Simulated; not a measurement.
# Se6Lu4, r2SCAN: a self-consistent calculation at fixed positions

Program: an electronic-structure code (development build), plane waves with its own PAW datasets. The cell is a known structure type with other elements put in, then strained and with its atoms displaced. It was generated, and needn't be a real material.

## Input

Lengths are in Å, energies in eV and positions fractional. Keys for the starting density, mixing and convergence are left out.

```yaml
crystal:
  lattice:
    - [3.153193, -2.104921, -5.774537]
    - [-3.043723, 6.02428, -0.010303]
    - [4.093463, 2.245534, 5.728807]
  atoms:
    - { symbol: Se, position: [0.503978, 0.952867, 0.751073] }
    - { symbol: Se, position: [0.793812, 0.563456, 0.745413] }
    - { symbol: Se, position: [0.205818, 0.253339, 0.774645] }
    - { symbol: Se, position: [0.509324, 0.058542, 0.257593] }
    - { symbol: Se, position: [0.208484, 0.469594, 0.248158] }
    - { symbol: Se, position: [0.799913, 0.75852, 0.241633] }
    - { symbol: Lu, position: [0.703548, 0.357782, 0.046399] }
    - { symbol: Lu, position: [0.296771, 0.145781, 0.449136] }
    - { symbol: Lu, position: [0.302003, 0.639262, 0.937582] }
    - { symbol: Lu, position: [0.699122, 0.850694, 0.55498] }
kpoints:
  mp_grid: { grid: [4, 3, 3], shift: [0.5, 0.5, 0.5] }
magnetization:
  spin_polarized: false
scf:
  occupations: { method: fermi_dirac }
  lower_state_search: "off"
hamiltonian:
  pseudopotentials: { kind: paw }
  xc: r2scan
basis:
  ecutwfc: 500
```

## Result

- Free energy: -91863.4446 eV per cell, -9186.3445 eV per atom (its zero depends on the PAW datasets)
- Energy extrapolated to zero smearing: -91863.4446 eV per cell
- Valence electrons: 196
- k-points at the start of the run: 18
- Spin: not polarised

Electrons near each atom are the smooth valence density's integral over a sphere (radii in Å: Se 1.40, Lu 1.40). The spheres may overlap, only waves up to 11 Å⁻¹ are summed, and the values aren't ionic charges.

| Atom | Electrons |
|---|---|
| Se 1 | 15.32 |
| Se 2 | 15.31 |
| Se 3 | 15.32 |
| Se 4 | 15.26 |
| Se 5 | 15.29 |
| Se 6 | 15.28 |
| Lu 7 | 22.87 |
| Lu 8 | 22.83 |
| Lu 9 | 22.91 |
| Lu 10 | 22.94 |

Long-wave Fourier components of the smooth valence density, as its integral over the cell times exp(-iG·r), in electrons:

| h k l | d, Å | Re | Im |
|---|---|---|---|
| 0 0 1 | 6.200 | 1.98 | 2.47 |
| 1 0 -1 | 5.765 | 0.94 | 0.81 |
| 0 1 0 | 5.703 | -1.23 | 1.89 |
| 1 -1 0 | 5.550 | 2.69 | 1.44 |
| 1 0 0 | 5.096 | -38.1 | 1.05 |
| 1 -1 -1 | 5.020 | -29.9 | -0.65 |
| 0 1 -1 | 4.931 | -37.8 | -1.20 |
| 0 1 1 | 3.716 | -55.0 | -2.97 |
| 1 0 -2 | 3.684 | -57.0 | 2.20 |
| 1 -1 1 | 3.598 | -47.5 | 2.88 |
| 1 1 -1 | 3.492 | 36.7 | 2.30 |
| 2 -1 -1 | 3.451 | 41.6 | -3.70 |
| 1 -2 0 | 3.373 | 40.5 | -4.07 |
| 1 -1 -2 | 3.179 | 3.35 | -1.91 |

This state isn't known to be the ground state.
